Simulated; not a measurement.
# Rh6Sc2, a composed functional: a self-consistent calculation at fixed positions

Program: an electronic-structure code (development build), plane waves with its own PAW datasets. The cell is disordered. It was generated, and needn't be a real material.

## Input

Lengths are in Å, energies in eV and positions fractional. Keys for the starting density, mixing and convergence are left out.

```yaml
crystal:
  lattice:
    - [4.764015, -0.11252, 0.498557]
    - [0.348216, 5.269164, 0.553761]
    - [1.137495, 0.030312, 5.14067]
  atoms:
    - { symbol: Rh, position: [0.993932, 0.2076, 0.889703] }
    - { symbol: Rh, position: [0.543408, 0.019182, 0.195175] }
    - { symbol: Rh, position: [0.130088, 0.817388, 0.128401] }
    - { symbol: Rh, position: [0.123875, 0.878202, 0.584201] }
    - { symbol: Rh, position: [0.734934, 0.595911, 0.056047] }
    - { symbol: Rh, position: [0.598189, 0.984329, 0.693558] }
    - { symbol: Sc, position: [0.432923, 0.513594, 0.745382] }
    - { symbol: Sc, position: [0.962307, 0.349329, 0.405985] }
kpoints:
  mp_grid: { grid: [4, 4, 4], shift: [0.5, 0.0, 0.5] }
magnetization:
  spin_polarized: false
scf:
  occupations: { method: fermi_dirac }
  lower_state_search: "off"
hamiltonian:
  pseudopotentials: { kind: paw }
  xc:
    exchange: { pbe: { weight: 1.0, kappa: 1.199, mu: 0.2783 } }
    correlation: { pbe: { weight: 1.0, beta: 0.0853 } }
basis:
  ecutwfc: 420
```

## Result

- Free energy: -42985.6394 eV per cell, -5373.2049 eV per atom (its zero depends on the PAW datasets)
- Energy extrapolated to zero smearing: -42985.4755 eV per cell
- Valence electrons: 124
- k-points at the start of the run: 32
- Spin: not polarised

Electrons near each atom are the smooth valence density's integral over a sphere (radii in Å: Rh 1.40, Sc 1.40). The spheres may overlap, only waves up to 11 Å⁻¹ are summed, and the values aren't ionic charges.

| Atom | Electrons |
|---|---|
| Rh 1 | 16.70 |
| Rh 2 | 16.54 |
| Rh 3 | 16.62 |
| Rh 4 | 16.68 |
| Rh 5 | 16.50 |
| Rh 6 | 16.50 |
| Sc 7 | 9.84 |
| Sc 8 | 9.78 |

Long-wave Fourier components of the smooth valence density, as the integral over the cell of the density times exp(-iG·r), in electrons:

| h k l | d, Å | Re | Im |
|---|---|---|---|
| 0 1 0 | 5.269 | 23.0 | 10.7 |
| 0 0 1 | 4.964 | 14.2 | 4.89 |
| 1 0 0 | 4.545 | 7.66 | 4.72 |
| 1 0 1 | 4.040 | 2.77 | 8.48 |
| 0 1 1 | 3.832 | -0.34 | 3.39 |
| 1 1 0 | 3.468 | 3.56 | -11.8 |
| 0 1 -1 | 3.429 | -14.5 | 0.28 |
| 1 -1 0 | 3.416 | -13.8 | -2.69 |
| 1 1 1 | 3.380 | -3.90 | 0.04 |
| 1 -1 1 | 3.057 | -9.01 | 10.2 |
| 1 0 -1 | 2.927 | -1.53 | 10.7 |
| 0 2 0 | 2.635 | 11.4 | 6.71 |
| 1 -1 -1 | 2.622 | 22.4 | -13.7 |
| 1 0 2 | 2.537 | 20.2 | 14.0 |

This state isn't known to be the ground state.
